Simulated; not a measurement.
# F10Ag2BSi, r2SCAN: a self-consistent calculation at fixed positions

Program: an electronic-structure code (development build), plane waves with its own PAW datasets. The cell is a crystal's, with a point defect. It was generated, and needn't be a real material.

## Input

Lengths are in Å, energies in eV and positions fractional. Keys for the starting density, mixing and convergence are left out.

```yaml
crystal:
  lattice:
    - [6.88984, 0.010125, 0.000358]
    - [0.010125, 6.905712, -0.008917]
    - [0.000214, -0.005339, 4.131333]
  atoms:
    - { symbol: F, position: [0.310699, 0.586954, 0.194326] }
    - { symbol: F, position: [0.909197, 0.312042, 0.214144] }
    - { symbol: F, position: [0.17937, 0.909708, 0.200781] }
    - { symbol: F, position: [0.588428, 0.194472, 0.210574] }
    - { symbol: F, position: [0.692404, 0.409528, 0.790456] }
    - { symbol: F, position: [0.09195, 0.681554, 0.777647] }
    - { symbol: F, position: [0.814033, 0.085474, 0.810979] }
    - { symbol: F, position: [0.405631, 0.812286, 0.815403] }
    - { symbol: F, position: [0.250306, 0.245317, 0.694495] }
    - { symbol: F, position: [0.761238, 0.750776, 0.30249] }
    - { symbol: Ag, position: [0.253387, 0.238591, 0.184453] }
    - { symbol: Ag, position: [0.748134, 0.740946, 0.811553] }
    - { symbol: B, position: [0.252733, 0.746464, 0.014278] }
    - { symbol: Si, position: [0.749497, 0.249479, 0.998352] }
kpoints:
  mp_grid: { grid: [3, 3, 4], shift: [0.5, 0.0, 0.0] }
magnetization:
  spin_polarized: false
scf:
  occupations: { method: fermi_dirac }
  lower_state_search: "off"
hamiltonian:
  pseudopotentials: { kind: paw }
  xc: r2scan
total_charge: 2
basis:
  ecutwfc: 500
```

## Result

- Free energy: -24108.9881 eV per cell, -1722.0706 eV per atom (its zero depends on the PAW datasets)
- Energy extrapolated to zero smearing: -24108.9211 eV per cell
- Valence electrons: 113
- k-points at the start of the run: 19
- Spin: not polarised

Electrons near each atom are the smooth valence density's integral over a sphere (radii in Å: F 0.96, Ag 1.40, B 1.15, Si 1.40). The spheres may overlap, only waves up to 11 Å⁻¹ are summed, and the values aren't ionic charges.

| Atom | Electrons |
|---|---|
| F 1 | 6.79 |
| F 2 | 6.89 |
| F 3 | 6.74 |
| F 4 | 6.91 |
| F 5 | 6.91 |
| F 6 | 6.67 |
| F 7 | 6.92 |
| F 8 | 6.77 |
| F 9 | 6.60 |
| F 10 | 6.60 |
| Ag 11 | 17.56 |
| Ag 12 | 17.55 |
| B 13 | 5.20 |
| Si 14 | 11.66 |

Long-wave Fourier components of the smooth valence density, as its integral over the cell times exp(-iG·r), in electrons:

| h k l | d, Å | Re | Im |
|---|---|---|---|
| 0 1 0 | 6.906 | -0.02 | -0.57 |
| 1 0 0 | 6.890 | 0.52 | 0.32 |
| 1 1 0 | 4.885 | -14.5 | -1.11 |
| 1 -1 0 | 4.870 | 15.0 | -2.81 |
| 0 0 1 | 4.131 | 24.8 | -0.27 |
| 0 1 -1 | 3.549 | 24.1 | 2.08 |
| 1 0 1 | 3.543 | -23.8 | -0.75 |
| 1 0 -1 | 3.543 | 21.4 | -0.53 |
| 0 1 1 | 3.541 | -22.3 | -1.36 |
| 0 2 0 | 3.453 | -46.9 | -3.49 |
| 2 0 0 | 3.445 | -47.6 | 1.17 |
| 1 1 -1 | 3.157 | 1.87 | -0.56 |
| 1 -1 1 | 3.154 | -2.46 | 0.83 |
| 1 1 1 | 3.152 | 3.45 | -1.74 |

This state isn't known to be the ground state.
